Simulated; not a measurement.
# Dy2H4, PBE: a self-consistent calculation at fixed positions

Program: an electronic-structure code (development build), plane waves with its own PAW datasets. The cell is strained, with displaced atoms. It was generated, and needn't be a real material.

## Input

Lengths are in Å, energies in eV and positions fractional. Keys for the starting density, mixing and convergence are left out.

```yaml
crystal:
  lattice:
    - [-2.744073, 5.069639, 2.444595]
    - [2.765103, -0.104161, 2.673949]
    - [2.668577, 2.500889, -0.007635]
  atoms:
    - { symbol: Dy, position: [0.011686, 0.06797, 0.063603] }
    - { symbol: Dy, position: [0.520428, 0.368726, 0.084835] }
    - { symbol: H, position: [0.168132, 0.456719, 0.127248] }
    - { symbol: H, position: [0.613525, 0.865757, 0.293095] }
    - { symbol: H, position: [0.440155, 0.191127, 0.628715] }
    - { symbol: H, position: [0.886621, 0.589302, 0.725593] }
kpoints:
  mp_grid: { grid: [3, 6, 6], shift: [0.5, 0.5, 0.0] }
magnetization:
  spin_polarized: false
scf:
  occupations: { method: fermi_dirac }
  lower_state_search: "off"
hamiltonian:
  pseudopotentials: { kind: paw }
  xc: pbe
basis:
  ecutwfc: 420
```

## Result

- Free energy: -21268.3467 eV per cell, -3544.7244 eV per atom (its zero depends on the PAW datasets)
- Energy extrapolated to zero smearing: -21267.6126 eV per cell
- Valence electrons: 44
- k-points at the start of the run: 54
- Spin: not polarised

Electrons near each atom are the smooth valence density's integral over a sphere (radii in Å: Dy 1.40, H 0.66). The spheres may overlap, only waves up to 11 Å⁻¹ are summed, and the values aren't ionic charges.

| Atom | Electrons |
|---|---|
| Dy 1 | 18.01 |
| Dy 2 | 18.16 |
| H 3 | 0.71 |
| H 4 | 0.72 |
| H 5 | 0.78 |
| H 6 | 0.71 |

Long-wave Fourier components of the smooth valence density, as the integral over the cell of the density times exp(-iG·r), in electrons:

| h k l | d, Å | Re | Im |
|---|---|---|---|
| 1 0 0 | 5.943 | -0.36 | 1.03 |
| 0 1 0 | 3.243 | 2.43 | -15.3 |
| 0 1 1 | 3.228 | -3.95 | -13.9 |
| 1 -1 0 | 3.150 | 19.5 | -6.12 |
| 1 0 1 | 3.093 | 1.90 | 1.86 |
| 0 0 1 | 3.004 | 22.3 | -11.3 |
| 1 1 1 | 2.984 | 20.6 | -7.80 |
| 2 0 0 | 2.971 | 25.1 | -5.17 |
| 1 -1 -1 | 2.709 | 16.8 | 4.30 |
| 1 1 0 | 2.617 | 16.4 | 2.72 |
| 2 0 1 | 2.541 | 14.6 | -13.8 |
| 2 -1 0 | 2.476 | 5.44 | 12.5 |
| 1 0 -1 | 2.399 | 1.27 | -1.41 |
| 2 1 1 | 2.323 | -4.07 | -8.67 |

This state isn't known to be the ground state. Spin polarisation was switched off, and a magnetic state may lie much lower.
